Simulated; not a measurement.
# LuBr2O2, LDA: a self-consistent calculation at fixed positions

Program: an electronic-structure code (development build), plane waves with its own PAW datasets. The cell is a crystal's, with a point defect. It was generated, and needn't be a real material.

## Input

Lengths are in Å, energies in eV and positions fractional. Keys for the starting density, mixing and convergence are left out.

```yaml
crystal:
  lattice:
    - [3.791113, 0.00088, -0.004781]
    - [0.00088, 3.752521, 0.020805]
    - [-0.01061, 0.046167, 8.315962]
  atoms:
    - { symbol: Lu, position: [0.76713, 0.753047, 0.380983] }
    - { symbol: Br, position: [0.291125, 0.269627, 0.160966] }
    - { symbol: Br, position: [0.721994, 0.703559, 0.840938] }
    - { symbol: O, position: [0.786353, 0.245443, 0.501461] }
    - { symbol: O, position: [0.291824, 0.741884, 0.492222] }
kpoints:
  mp_grid: { grid: [5, 5, 2], shift: [0.5, 0.0, 0.5] }
magnetization:
  spin_polarized: false
scf:
  occupations: { method: cold, width: 0.1376 }
  lower_state_search: "off"
hamiltonian:
  pseudopotentials: { kind: paw }
  xc: lda
basis:
  ecutwfc: 420
```

## Result

- Free energy: -20990.1759 eV per cell, -4198.0352 eV per atom (its zero depends on the PAW datasets)
- Energy extrapolated to zero smearing: -20990.1788 eV per cell
- Valence electrons: 51
- k-points at the start of the run: 25
- Spin: not polarised

Electrons near each atom are the smooth valence density's integral over a sphere (radii in Å: Lu 1.40, Br 1.40, O 0.95). The spheres may overlap, only waves up to 11 Å⁻¹ are summed, and the values aren't ionic charges.

| Atom | Electrons |
|---|---|
| Lu 1 | 23.24 |
| Br 2 | 5.95 |
| Br 3 | 5.65 |
| O 4 | 5.44 |
| O 5 | 5.46 |

Long-wave Fourier components of the smooth valence density, as its integral over the cell times exp(-iG·r), in electrons:

| h k l | d, Å | Re | Im |
|---|---|---|---|
| 0 0 1 | 8.316 | -22.1 | -16.1 |
| 0 0 2 | 4.158 | 8.13 | 20.3 |
| 1 0 0 | 3.791 | 0.18 | 19.1 |
| 0 1 0 | 3.752 | -1.34 | 18.9 |
| 1 0 -1 | 3.453 | -8.54 | -12.5 |
| 1 0 1 | 3.446 | 4.37 | -14.5 |
| 0 1 1 | 3.435 | 6.18 | -14.2 |
| 0 1 -1 | 3.406 | -8.00 | -12.8 |
| 1 0 -2 | 2.805 | 20.7 | -0.40 |
| 0 1 2 | 2.801 | -20.9 | 1.37 |
| 1 0 2 | 2.798 | -19.7 | 3.27 |
| 0 0 3 | 2.772 | -2.56 | -13.3 |
| 0 1 -2 | 2.770 | 21.4 | 1.47 |
| 1 1 0 | 2.668 | -11.8 | 0.19 |

This state isn't known to be the ground state.
